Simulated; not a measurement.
# NaCrS2, r2SCAN0: a self-consistent calculation at fixed positions

Program: an electronic-structure code (development build), plane waves with its own PAW datasets. The cell matches entry 9012108 of the Crystallography Open Database, at 1.004 times its volume per atom.

## Input

Lengths are in Å, energies in eV and positions fractional. Keys for the starting density, mixing and convergence are left out.

```yaml
crystal:
  lattice:
    - [1.78068064, 1.02807881, 6.46455024]
    - [-1.78068064, 1.02807881, 6.46455024]
    - [0.0, -2.05615761, 6.46455024]
  atoms:
    - { symbol: Na, position: [0.5, 0.5, 0.5] }
    - { symbol: Cr, position: [0.0, 0.0, 0.0], spin: 3.0 }
    - { symbol: S, position: [0.2667, 0.2667, 0.2667] }
    - { symbol: S, position: [0.7333, 0.7333, 0.7333] }
kpoints:
  mp_grid: { grid: [4, 4, 4], shift: [0, 0, 0] }
magnetization:
  spin_polarized: true
scf:
  occupations: { method: methfessel_paxton, width: 0.1331 }
hamiltonian:
  pseudopotentials: { kind: paw }
  xc: r2scan0
basis:
  ecutwfc: 500
```

## Result

The hybrid ran on the mesh above. Its free energy and density were then corrected to a 6×6×6 mesh, by adding the change that an r2SCAN run showed between the two meshes.

- Free energy: -6686.0318 eV per cell, -1671.5079 eV per atom (its zero depends on the PAW datasets)
- Valence electrons: 35
- k-points at the start of the run: 13
- Spin: collinear
- Total spin moment of the cell: about 3.0 μB

Electrons near each atom are the smooth valence density's integral over a sphere (radii in Å: Na 1.40, Cr 1.40, S 1.32). The spheres may overlap, only waves up to 11 Å⁻¹ are summed, and the values aren't ionic charges. The spin moments are the program's own, from other spheres that don't overlap.

| Atom | Electrons | Spin moment, μB |
|---|---|---|
| Na 1 | 8.31 | 0.00 |
| Cr 2 | 13.27 | 2.89 |
| S 3 | 5.50 | -0.08 |
| S 4 | 5.50 | -0.08 |

Long-wave Fourier components of the smooth valence density, as its integral over the cell times exp(-iG·r), in electrons:

| h k l | d, Å | Re | Im |
|---|---|---|---|
| 1 1 1 | 6.465 | 7.52 | 0.00 |
| 2 2 2 | 3.232 | 11.7 | 0.00 |
| 0 1 0 | 3.046 | 2.11 | 0.00 |
| 1 0 0 | 3.046 | 2.11 | 0.00 |
| 0 0 1 | 3.046 | 2.11 | 0.00 |
| 0 1 1 | 2.939 | 10.7 | 0.00 |
| 1 0 1 | 2.939 | 10.7 | 0.00 |
| 1 1 0 | 2.939 | 10.7 | 0.00 |
| 1 2 1 | 2.602 | 18.3 | 0.00 |
| 2 1 1 | 2.602 | 18.3 | 0.00 |
| 1 1 2 | 2.602 | 18.3 | 0.00 |
| 1 2 2 | 2.414 | 0.25 | 0.00 |
| 2 1 2 | 2.414 | 0.25 | 0.00 |
| 2 2 1 | 2.414 | 0.25 | 0.00 |

This state isn't known to be the ground state. A hybrid can settle in a wrong state on a partly filled d or f shell, so these values are doubtful.
